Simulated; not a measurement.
# F6KTl2Mo, a composed functional: a self-consistent calculation at fixed positions

Program: an electronic-structure code (development build), plane waves with its own PAW datasets. The cell matches entry 1527541 of the Crystallography Open Database, at 0.995 times its volume per atom.

## Input

Lengths are in Å, energies in eV and positions fractional. Keys for the starting density, mixing and convergence are left out.

```yaml
crystal:
  lattice:
    - [0.0, 4.481014, 4.481014]
    - [4.481014, 0.0, 4.481014]
    - [4.481014, 4.481014, 0.0]
  atoms:
    - { symbol: F, position: [0.773, 0.227, 0.227] }
    - { symbol: F, position: [0.227, 0.773, 0.227] }
    - { symbol: F, position: [0.227, 0.773, 0.773] }
    - { symbol: F, position: [0.773, 0.227, 0.773] }
    - { symbol: F, position: [0.227, 0.227, 0.773] }
    - { symbol: F, position: [0.773, 0.773, 0.227] }
    - { symbol: K, position: [0.5, 0.5, 0.5] }
    - { symbol: Tl, position: [0.25, 0.25, 0.25] }
    - { symbol: Tl, position: [0.75, 0.75, 0.75] }
    - { symbol: Mo, position: [0.0, 0.0, 0.0] }
kpoints:
  mp_grid: { grid: [4, 4, 4], shift: [0.0, 0.0, 0.0] }
magnetization:
  spin_polarized: false
scf:
  occupations: { method: fermi_dirac }
  lower_state_search: "off"
hamiltonian:
  pseudopotentials: { kind: paw }
  xc: { exchange: { pbe: 0.21, rpbe: 0.79 }, correlation: lda }
basis:
  ecutwfc: 420
```

## Result

- Free energy: -34595.3092 eV per cell, -3459.5309 eV per atom (its zero depends on the PAW datasets)
- Energy extrapolated to zero smearing: -34595.1012 eV per cell
- Valence electrons: 91
- k-points at the start of the run: 8
- Spin: not polarised

Electrons near each atom are the smooth valence density's integral over a sphere (radii in Å: F 0.96, K 1.40, Tl 1.40, Mo 1.40). The spheres may overlap, only waves up to 11 Å⁻¹ are summed, and the values aren't ionic charges.

| Atom | Electrons |
|---|---|
| F 1 | 6.74 |
| F 2 | 6.74 |
| F 3 | 6.74 |
| F 4 | 6.74 |
| F 5 | 6.74 |
| F 6 | 6.74 |
| K 7 | 7.98 |
| Tl 8 | 11.10 |
| Tl 9 | 11.10 |
| Mo 10 | 12.89 |

Long-wave Fourier components of the smooth valence density, as its integral over the cell times exp(-iG·r), in electrons:

| h k l | d, Å | Re | Im |
|---|---|---|---|
| 0 0 1 | 5.174 | 9.51 | 0.00 |
| 0 1 0 | 5.174 | 9.51 | 0.00 |
| 1 0 0 | 5.174 | 9.51 | 0.00 |
| 1 1 1 | 5.174 | 9.51 | 0.00 |
| 0 1 1 | 4.481 | 11.5 | 0.00 |
| 1 0 1 | 4.481 | 11.5 | 0.00 |
| 1 1 0 | 4.481 | 11.5 | 0.00 |
| 0 1 -1 | 3.169 | 17.6 | 0.00 |
| 1 0 -1 | 3.169 | 17.6 | 0.00 |
| 1 1 2 | 3.169 | 17.6 | 0.00 |
| 1 2 1 | 3.169 | 17.6 | 0.00 |
| 1 -1 0 | 3.169 | 17.6 | 0.00 |
| 2 1 1 | 3.169 | 17.6 | 0.00 |
| 0 1 2 | 2.702 | 0.90 | 0.00 |

This state isn't known to be the ground state.
